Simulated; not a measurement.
# SbMgRe, r2SCAN: a self-consistent calculation at fixed positions

Program: an electronic-structure code (development build), plane waves with its own PAW datasets. The cell is a known structure type with other elements put in, then strained and with its atoms displaced. It was generated, and needn't be a real material.

## Input

Lengths are in Å, energies in eV and positions fractional. Keys for the starting density, mixing and convergence are left out.

```yaml
crystal:
  lattice:
    - [-0.021087, 3.283766, 3.17447]
    - [3.113307, 0.035386, 3.117997]
    - [3.074182, 3.188169, 0.07451]
  atoms:
    - { symbol: Sb, position: [0.892645, 0.009687, 0.035716] }
    - { symbol: Mg, position: [0.523489, 0.483825, 0.506741] }
    - { symbol: Re, position: [0.298327, 0.218507, 0.2757] }
kpoints:
  mp_grid: { grid: [5, 5, 5], shift: [0.5, 0.5, 0.0] }
magnetization:
  spin_polarized: false
scf:
  occupations: { method: fermi_dirac }
  lower_state_search: "off"
hamiltonian:
  pseudopotentials: { kind: paw }
  xc: r2scan
basis:
  ecutwfc: 500
```

## Result

- Free energy: -19302.5866 eV per cell, -6434.1955 eV per atom (its zero depends on the PAW datasets)
- Energy extrapolated to zero smearing: -19302.5421 eV per cell
- Valence electrons: 40
- k-points at the start of the run: 63
- Spin: not polarised

Electrons near each atom are the smooth valence density's integral over a sphere (radii in Å: Sb 1.40, Mg 1.40, Re 1.40). The spheres may overlap, only waves up to 11 Å⁻¹ are summed, and the values aren't ionic charges.

| Atom | Electrons |
|---|---|
| Sb 1 | 13.60 |
| Mg 2 | 9.25 |
| Re 3 | 14.07 |

Long-wave Fourier components of the smooth valence density, as its integral over the cell times exp(-iG·r), in electrons:

| h k l | d, Å | Re | Im |
|---|---|---|---|
| 1 0 0 | 3.693 | -2.77 | -2.07 |
| 1 1 1 | 3.662 | 4.49 | 14.2 |
| 0 1 0 | 3.608 | 4.50 | -11.0 |
| 0 0 1 | 3.549 | 0.64 | -11.5 |
| 1 0 1 | 3.216 | 7.63 | 6.82 |
| 1 1 0 | 3.107 | 6.05 | 5.90 |
| 0 1 1 | 3.104 | 7.31 | -2.51 |
| 2 1 1 | 2.282 | 14.1 | 1.40 |
| 1 -1 0 | 2.255 | 15.8 | 0.24 |
| 1 1 2 | 2.212 | 17.5 | -1.97 |
| 1 2 1 | 2.203 | 17.7 | 1.83 |
| 0 1 -1 | 2.189 | 17.4 | 3.81 |
| 1 0 -1 | 2.189 | 15.3 | 3.61 |
| 2 0 1 | 1.959 | 0.15 | 10.1 |

This state isn't known to be the ground state.
